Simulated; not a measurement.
# Se4Nd2Rb2, PBE +U: a self-consistent calculation at fixed positions

Program: an electronic-structure code (development build), plane waves with its own PAW datasets. The cell matches entry 4318772 of the Crystallography Open Database, at 0.981 times its volume per atom.

## Input

Lengths are in Å, energies in eV and positions fractional. Keys for the starting density, mixing and convergence are left out.

```yaml
crystal:
  lattice:
    - [2.14760721, -1.23992013, 15.6782132]
    - [-2.14760721, 1.23992013, 7.8391066]
    - [2.14760721, 3.7197604, 0.0]
  atoms:
    - { symbol: Se, position: [0.23382, 0.23382, 0.0] }
    - { symbol: Se, position: [0.73382, 0.23382, 0.5] }
    - { symbol: Se, position: [0.26618, 0.76618, 0.5] }
    - { symbol: Se, position: [0.76618, 0.76618, 0.0] }
    - { symbol: Nd, position: [0.0, 0.5, 0.5], spin: 3.0 }
    - { symbol: Nd, position: [0.5, 0.5, 0.0], spin: 3.0 }
    - { symbol: Rb, position: [0.0, 0.0, 0.0] }
    - { symbol: Rb, position: [0.5, 0.0, 0.5] }
kpoints:
  mp_grid: { grid: [3, 5, 4], shift: [0.0, 0.5, 0.5] }
magnetization:
  spin_polarized: true
scf:
  occupations: { method: fermi_dirac }
hamiltonian:
  pseudopotentials: { kind: paw }
  xc: pbe
  hubbard:
    projectors: all-electron-ortho-atomic
    sites: [{ species: Nd, l: f, u_eff: 4.47 }]
basis:
  ecutwfc: 420
```

## Result

- Free energy: -43085.6220 eV per cell, -5385.7027 eV per atom (its zero depends on the PAW datasets)
- Energy extrapolated to zero smearing: -43085.6219 eV per cell
- Valence electrons: 110
- k-points at the start of the run: 30 (the crystal's symmetry wasn't imposed)
- Spin: collinear
- Total spin moment of the cell: about 6.0 μB

Electrons near each atom are the smooth valence density's integral over a sphere (radii in Å: Se 1.40, Nd 1.40, Rb 1.40). The spheres may overlap, only waves up to 11 Å⁻¹ are summed, and the values aren't ionic charges. The spin moments are the program's own, from other spheres that don't overlap.

| Atom | Electrons | Spin moment, μB |
|---|---|---|
| Se 1 | 15.12 | -0.03 |
| Se 2 | 15.12 | -0.03 |
| Se 3 | 15.12 | -0.03 |
| Se 4 | 15.12 | -0.03 |
| Nd 5 | 11.39 | 3.01 |
| Nd 6 | 11.39 | 3.01 |
| Rb 7 | 7.46 | 0.00 |
| Rb 8 | 7.46 | 0.00 |

Long-wave Fourier components of the smooth valence density, as its integral over the cell times exp(-iG·r), in electrons:

| h k l | d, Å | Re | Im |
|---|---|---|---|
| 2 1 0 | 7.839 | -26.9 | 0.00 |
| 4 2 0 | 3.920 | -13.7 | 0.00 |
| 1 0 1 | 3.674 | -0.61 | 0.00 |
| 0 1 0 | 3.674 | -0.61 | 0.00 |
| 1 0 -1 | 3.674 | -0.61 | 0.00 |
| 1 1 -1 | 3.546 | -21.7 | 0.00 |
| 2 0 0 | 3.546 | -21.7 | 0.00 |
| 1 1 1 | 3.546 | -21.7 | 0.00 |
| 3 1 1 | 3.143 | 64.1 | 0.00 |
| 2 2 0 | 3.143 | 64.1 | 0.00 |
| 3 1 -1 | 3.143 | 64.1 | 0.00 |
| 3 2 -1 | 2.918 | 16.4 | 0.00 |
| 4 1 0 | 2.918 | 16.4 | 0.00 |
| 3 2 1 | 2.918 | 16.4 | 0.00 |

This state isn't known to be the ground state. An open f shell has many self-consistent states, and a run often ends in a higher one.
